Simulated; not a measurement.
# Sb2Te2I2, PBE: a self-consistent calculation at fixed positions

Program: an electronic-structure code (development build), plane waves with its own PAW datasets. The cell is strained, with displaced atoms. It was generated, and needn't be a real material.

## Input

Lengths are in Å, energies in eV and positions fractional. Keys for the starting density, mixing and convergence are left out.

```yaml
crystal:
  lattice:
    - [7.867339, -0.170704, 0.10871]
    - [0.347134, 6.148347, 3.817564]
    - [-1.145074, -1.061102, 3.854211]
  atoms:
    - { symbol: Sb, position: [0.74895, 0.518655, 0.613268] }
    - { symbol: Sb, position: [0.251202, 0.478177, 0.405289] }
    - { symbol: Te, position: [0.092775, 0.255783, 0.920189] }
    - { symbol: Te, position: [0.906742, 0.754233, 0.077535] }
    - { symbol: I, position: [0.637356, 0.196216, 0.225579] }
    - { symbol: I, position: [0.35665, 0.810568, 0.784772] }
kpoints:
  mp_grid: { grid: [3, 3, 5], shift: [0.5, 0.0, 0.0] }
magnetization:
  spin_polarized: false
scf:
  occupations: { method: fermi_dirac }
  lower_state_search: "off"
hamiltonian:
  pseudopotentials: { kind: paw }
  xc: pbe
basis:
  ecutwfc: 420
```

## Result

- Free energy: -41955.8111 eV per cell, -6992.6352 eV per atom (its zero depends on the PAW datasets)
- Energy extrapolated to zero smearing: -41955.8080 eV per cell
- Valence electrons: 96
- k-points at the start of the run: 23
- Spin: not polarised

Electrons near each atom are the smooth valence density's integral over a sphere (radii in Å: Sb 1.40, Te 1.40, I 1.40). The spheres may overlap, only waves up to 11 Å⁻¹ are summed, and the values aren't ionic charges.

| Atom | Electrons |
|---|---|
| Sb 1 | 12.84 |
| Sb 2 | 12.85 |
| Te 3 | 14.02 |
| Te 4 | 14.00 |
| I 5 | 15.03 |
| I 6 | 15.03 |

Long-wave Fourier components of the smooth valence density, as its integral over the cell times exp(-iG·r), in electrons:

| h k l | d, Å | Re | Im |
|---|---|---|---|
| 1 0 0 | 7.559 | 4.22 | -0.34 |
| 0 1 0 | 6.956 | -15.6 | -0.46 |
| 1 1 0 | 5.426 | -3.40 | 0.37 |
| 1 -1 0 | 4.858 | -8.87 | -0.62 |
| 1 0 -1 | 3.902 | 2.20 | -0.42 |
| 0 1 1 | 3.861 | 4.67 | 0.15 |
| 0 0 1 | 3.861 | 7.74 | 0.96 |
| 1 -1 -1 | 3.783 | 8.35 | 0.06 |
| 2 0 0 | 3.780 | -16.5 | -0.13 |
| 2 1 0 | 3.487 | -22.4 | 0.36 |
| 0 2 0 | 3.478 | -19.1 | 2.43 |
| 1 2 0 | 3.301 | 9.58 | 0.58 |
| 2 -1 0 | 3.177 | 54.2 | 1.48 |
| 2 0 -1 | 3.174 | 32.2 | 2.19 |

This state isn't known to be the ground state.
